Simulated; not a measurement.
# CeBaO3, HSE06: a self-consistent calculation at fixed positions

Program: an electronic-structure code (development build), plane waves with its own PAW datasets. The cell is a known structure type with other elements put in, at an estimated volume. It was generated, and needn't be a real material.

## Input

Lengths are in Å, energies in eV and positions fractional. Keys for the starting density, mixing and convergence are left out.

```yaml
crystal:
  lattice:
    - [4.3385525, 0.0, 0.0]
    - [0.0, 4.3385525, 0.0]
    - [0.0, 0.0, 4.3385525]
  atoms:
    - { symbol: Ce, position: [0.0, 0.0, 0.0] }
    - { symbol: Ba, position: [0.5, 0.5, 0.5] }
    - { symbol: O, position: [0.5, 0.0, 0.0] }
    - { symbol: O, position: [0.0, 0.5, 0.0] }
    - { symbol: O, position: [0.0, 0.0, 0.5] }
kpoints:
  mp_grid: { grid: [2, 2, 2], shift: [0, 0, 0] }
magnetization:
  spin_polarized: false
scf:
  occupations: { method: fermi_dirac }
hamiltonian:
  pseudopotentials: { kind: paw }
  xc: hse06
basis:
  ecutwfc: 420
```

## Result

The hybrid ran on the mesh above. Its free energy and density were then corrected to a 4×4×4 mesh, by adding the change that a PBE run showed between the two meshes.

- Free energy: -14242.8696 eV per cell, -2848.5739 eV per atom (its zero depends on the PAW datasets)
- Valence electrons: 40
- k-points at the start of the run: 4
- Spin: not polarised

Electrons near each atom are the smooth valence density's integral over a sphere (radii in Å: Ce 1.40, Ba 1.40, O 0.95). The spheres may overlap, only waves up to 11 Å⁻¹ are summed, and the values aren't ionic charges.

| Atom | Electrons |
|---|---|
| Ce 1 | 9.75 |
| Ba 2 | 7.31 |
| O 3 | 5.75 |
| O 4 | 5.75 |
| O 5 | 5.75 |

Long-wave Fourier components of the smooth valence density, as its integral over the cell times exp(-iG·r), in electrons:

| h k l | d, Å | Re | Im |
|---|---|---|---|
| 0 0 1 | 4.339 | 7.00 | 0.00 |
| 0 1 0 | 4.339 | 7.00 | 0.00 |
| 1 0 0 | 4.339 | 7.00 | 0.00 |
| 0 1 1 | 3.068 | 3.59 | 0.00 |
| 0 1 -1 | 3.068 | 3.59 | 0.00 |
| 1 0 1 | 3.068 | 3.59 | 0.00 |
| 1 0 -1 | 3.068 | 3.59 | 0.00 |
| 1 1 0 | 3.068 | 3.59 | 0.00 |
| 1 -1 0 | 3.068 | 3.59 | 0.00 |
| 1 1 1 | 2.505 | -11.1 | 0.00 |
| 1 1 -1 | 2.505 | -11.1 | 0.00 |
| 1 -1 1 | 2.505 | -11.1 | 0.00 |
| 1 -1 -1 | 2.505 | -11.1 | 0.00 |
| 0 0 2 | 2.169 | 13.6 | 0.00 |

This state isn't known to be the ground state.
